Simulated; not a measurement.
# Pr2O2Ag2, PBE: a self-consistent calculation at fixed positions

Program: an electronic-structure code (development build), plane waves with its own PAW datasets. The cell is a known structure type with other elements put in, then strained and with its atoms displaced. It was generated, and needn't be a real material.

## Input

Lengths are in Å, energies in eV and positions fractional. Keys for the starting density, mixing and convergence are left out.

```yaml
crystal:
  lattice:
    - [3.856823, -0.032039, 0.030653]
    - [-0.032039, 3.782225, 0.004255]
    - [0.056277, 0.007812, 7.037658]
  atoms:
    - { symbol: Pr, position: [0.281349, 0.246568, 0.162836] }
    - { symbol: Pr, position: [0.744378, 0.751282, 0.827374] }
    - { symbol: O, position: [0.748902, 0.261741, 0.028645] }
    - { symbol: O, position: [0.261288, 0.767912, 0.000512] }
    - { symbol: Ag, position: [0.240913, 0.2695, 0.643661] }
    - { symbol: Ag, position: [0.781069, 0.74184, 0.339693] }
kpoints:
  mp_grid: { grid: [5, 5, 3], shift: [0.0, 0.0, 0.0] }
magnetization:
  spin_polarized: false
scf:
  occupations: { method: fermi_dirac }
  lower_state_search: "off"
hamiltonian:
  pseudopotentials: { kind: paw }
  xc: pbe
basis:
  ecutwfc: 420
```

## Result

- Free energy: -30188.7613 eV per cell, -5031.4602 eV per atom (its zero depends on the PAW datasets)
- Energy extrapolated to zero smearing: -30188.4181 eV per cell
- Valence electrons: 76
- k-points at the start of the run: 38
- Spin: not polarised

Electrons near each atom are the smooth valence density's integral over a sphere (radii in Å: Pr 1.40, O 0.95, Ag 1.40). The spheres may overlap, only waves up to 11 Å⁻¹ are summed, and the values aren't ionic charges.

| Atom | Electrons |
|---|---|
| Pr 1 | 10.91 |
| Pr 2 | 10.63 |
| O 3 | 5.79 |
| O 4 | 5.78 |
| Ag 5 | 18.11 |
| Ag 6 | 18.11 |

Long-wave Fourier components of the smooth valence density, as its integral over the cell times exp(-iG·r), in electrons:

| h k l | d, Å | Re | Im |
|---|---|---|---|
| 0 0 1 | 7.037 | 1.84 | -1.77 |
| 1 0 0 | 3.856 | 1.53 | -0.14 |
| 0 1 0 | 3.782 | -2.11 | 0.05 |
| 0 0 2 | 3.518 | -6.84 | -3.14 |
| 1 0 1 | 3.405 | 8.58 | 0.17 |
| 1 0 -1 | 3.359 | -14.7 | 1.62 |
| 0 1 1 | 3.335 | 11.7 | 0.06 |
| 0 1 -1 | 3.328 | -8.32 | 1.52 |
| 1 -1 0 | 2.723 | 23.9 | -2.11 |
| 1 1 0 | 2.678 | -23.9 | 2.06 |
| 1 0 2 | 2.620 | -28.2 | -0.86 |
| 0 1 2 | 2.579 | -29.1 | -1.56 |
| 1 0 -2 | 2.579 | 25.8 | -4.82 |
| 0 1 -2 | 2.573 | 30.4 | -3.26 |

This state isn't known to be the ground state.
